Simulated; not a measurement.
# Se4In2Zn, PBE: a self-consistent calculation at fixed positions

Program: an electronic-structure code (development build), plane waves with its own PAW datasets. The cell is strained, with displaced atoms. It was generated, and needn't be a real material. It carries a charge of +1 e.

## Input

Lengths are in Å, energies in eV and positions fractional. Keys for the starting density, mixing and convergence are left out.

```yaml
crystal:
  lattice:
    - [-0.025845, 5.67657, -0.042388]
    - [5.756375, -0.025845, -0.005736]
    - [2.871, 2.867743, -5.703899]
  atoms:
    - { symbol: Se, position: [0.331837, 0.419661, 0.718078], spin: 0.1429 }
    - { symbol: Se, position: [0.614507, 0.08348, 0.252433], spin: 0.1429 }
    - { symbol: Se, position: [0.906105, 0.893414, 0.759344], spin: 0.1429 }
    - { symbol: Se, position: [0.102829, 0.650349, 0.267897], spin: 0.1429 }
    - { symbol: In, position: [0.77939, 0.27251, 0.473277], spin: 0.1429 }
    - { symbol: Zn, position: [0.02085, 0.014841, 0.986682], spin: 0.1429 }
    - { symbol: In, position: [0.481816, 0.499852, 0.006199], spin: 0.1429 }
kpoints:
  mp_grid: { grid: [4, 4, 3], shift: [0.5, 0.5, 0.5] }
magnetization:
  spin_polarized: true
scf:
  occupations: { method: fermi_dirac, width: 0.025 }
hamiltonian:
  pseudopotentials: { kind: paw }
  xc: pbe
basis:
  ecutwfc: 420
total_charge: 1.0
```

## Result

- Free energy: -36400.9590 eV per cell, -5200.1370 eV per atom (its zero depends on the PAW datasets)
- Energy extrapolated to zero smearing: -36400.9534 eV per cell
- Valence electrons: 101
- k-points at the start of the run: 24
- Spin: collinear, with every site's spin moment under 0.01 μB

Electrons near each atom are the smooth valence density's integral over a sphere (radii in Å: Se 1.40, In 1.40, Zn 1.40). The spheres may overlap, only waves up to 11 Å⁻¹ are summed, and the values aren't ionic charges.

| Atom | Electrons |
|---|---|
| Se 1 | 14.87 |
| Se 2 | 14.90 |
| Se 3 | 14.98 |
| Se 4 | 15.11 |
| In 5 | 11.53 |
| Zn 6 | 11.48 |
| In 7 | 11.38 |

Long-wave Fourier components of the smooth valence density, as the integral over the cell of the density times exp(-iG·r), in electrons:

| h k l | d, Å | Re | Im |
|---|---|---|---|
| 0 0 1 | 5.679 | 6.90 | -1.53 |
| 0 1 1 | 5.139 | 5.67 | 6.37 |
| 0 1 0 | 5.130 | 1.05 | -5.05 |
| 1 0 1 | 5.108 | 5.73 | -3.72 |
| 1 0 0 | 5.047 | 7.17 | 4.05 |
| 1 -1 0 | 4.060 | 8.31 | 5.45 |
| 1 1 1 | 4.023 | 9.87 | 5.21 |
| 1 -1 1 | 3.317 | 19.0 | 44.7 |
| 1 1 2 | 3.302 | 25.2 | -43.5 |
| 1 -1 -1 | 3.289 | 30.9 | -45.7 |
| 1 1 0 | 3.264 | 24.3 | 41.1 |
| 1 0 2 | 3.172 | -8.12 | 14.7 |
| 0 1 2 | 3.166 | -5.42 | -7.89 |
| 0 1 -1 | 3.160 | 4.28 | 10.1 |

This state isn't known to be the ground state.
